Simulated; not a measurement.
# CsO2Cu3, PBE0: a self-consistent calculation at fixed positions

Program: an electronic-structure code (development build), plane waves with its own PAW datasets. The cell is strained, with displaced atoms. It was generated, and needn't be a real material. It carries a charge of -1 e.

## Input

Lengths are in Å, energies in eV and positions fractional. Keys for the starting density, mixing and convergence are left out.

```yaml
crystal:
  lattice:
    - [2.698173, 4.635206, -0.002014]
    - [-2.661056, 4.613776, -0.012463]
    - [0.010831, -0.008664, 5.515252]
  atoms:
    - { symbol: Cs, position: [0.969219, 0.022883, 0.484169] }
    - { symbol: O, position: [0.30169, 0.325423, 0.182498] }
    - { symbol: O, position: [0.663536, 0.653728, 0.821761] }
    - { symbol: Cu, position: [0.493777, 0.998739, 0.000949], spin: 1.0 }
    - { symbol: Cu, position: [0.525984, 0.477406, 0.019885], spin: -1.0 }
    - { symbol: Cu, position: [0.003593, 0.47575, 0.002184], spin: 1.0 }
kpoints:
  mp_grid: { grid: [2, 2, 2], shift: [0, 0, 0] }
magnetization:
  spin_polarized: true
scf:
  occupations: { method: gaussian, width: 0.0415 }
hamiltonian:
  pseudopotentials: { kind: paw }
  xc: pbe0
total_charge: -1
basis:
  ecutwfc: 420
```

## Result

The hybrid ran on the mesh above. Its free energy and density were then corrected to a 4×4×3 mesh, by adding the change that a PBE run showed between the two meshes.

- Free energy: -26673.4625 eV per cell, -4445.5771 eV per atom (its zero depends on the PAW datasets)
- Valence electrons: 79
- k-points at the start of the run: 8
- Spin: collinear
- Total spin moment of the cell: about 0.0 μB

Electrons near each atom are the smooth valence density's integral over a sphere (radii in Å: Cs 1.40, O 0.95, Cu 1.40). The spheres may overlap, only waves up to 11 Å⁻¹ are summed, and the values aren't ionic charges. The spin moments are the program's own, from other spheres that don't overlap.

| Atom | Electrons | Spin moment, μB |
|---|---|---|
| Cs 1 | 6.73 | -0.02 |
| O 2 | 5.80 | 0.00 |
| O 3 | 5.72 | -0.01 |
| Cu 4 | 19.21 | 0.00 |
| Cu 5 | 19.04 | -0.01 |
| Cu 6 | 19.53 | 0.01 |

Long-wave Fourier components of the smooth valence density, as the integral over the cell of the density times exp(-iG·r), in electrons:

| h k l | d, Å | Re | Im |
|---|---|---|---|
| 0 0 1 | 5.515 | 50.6 | -3.18 |
| 1 0 0 | 4.653 | -15.8 | 2.28 |
| 1 1 0 | 4.624 | -17.2 | -4.13 |
| 0 1 0 | 4.621 | -16.6 | -5.93 |
| 1 0 1 | 3.560 | -28.5 | 1.27 |
| 1 0 -1 | 3.553 | -13.1 | 0.20 |
| 0 1 -1 | 3.551 | -13.1 | -5.11 |
| 1 1 -1 | 3.549 | -28.9 | -3.06 |
| 1 1 1 | 3.538 | -14.4 | -4.46 |
| 0 1 1 | 3.533 | -29.0 | -2.73 |
| 0 0 2 | 2.758 | 38.5 | -3.40 |
| 2 1 0 | 2.682 | -3.51 | 5.12 |
| 1 -1 0 | 2.679 | -3.85 | -1.05 |
| 1 2 0 | 2.663 | -3.99 | 3.18 |

This state isn't known to be the ground state. The atoms' spin moments are those before the correction to the finer mesh.
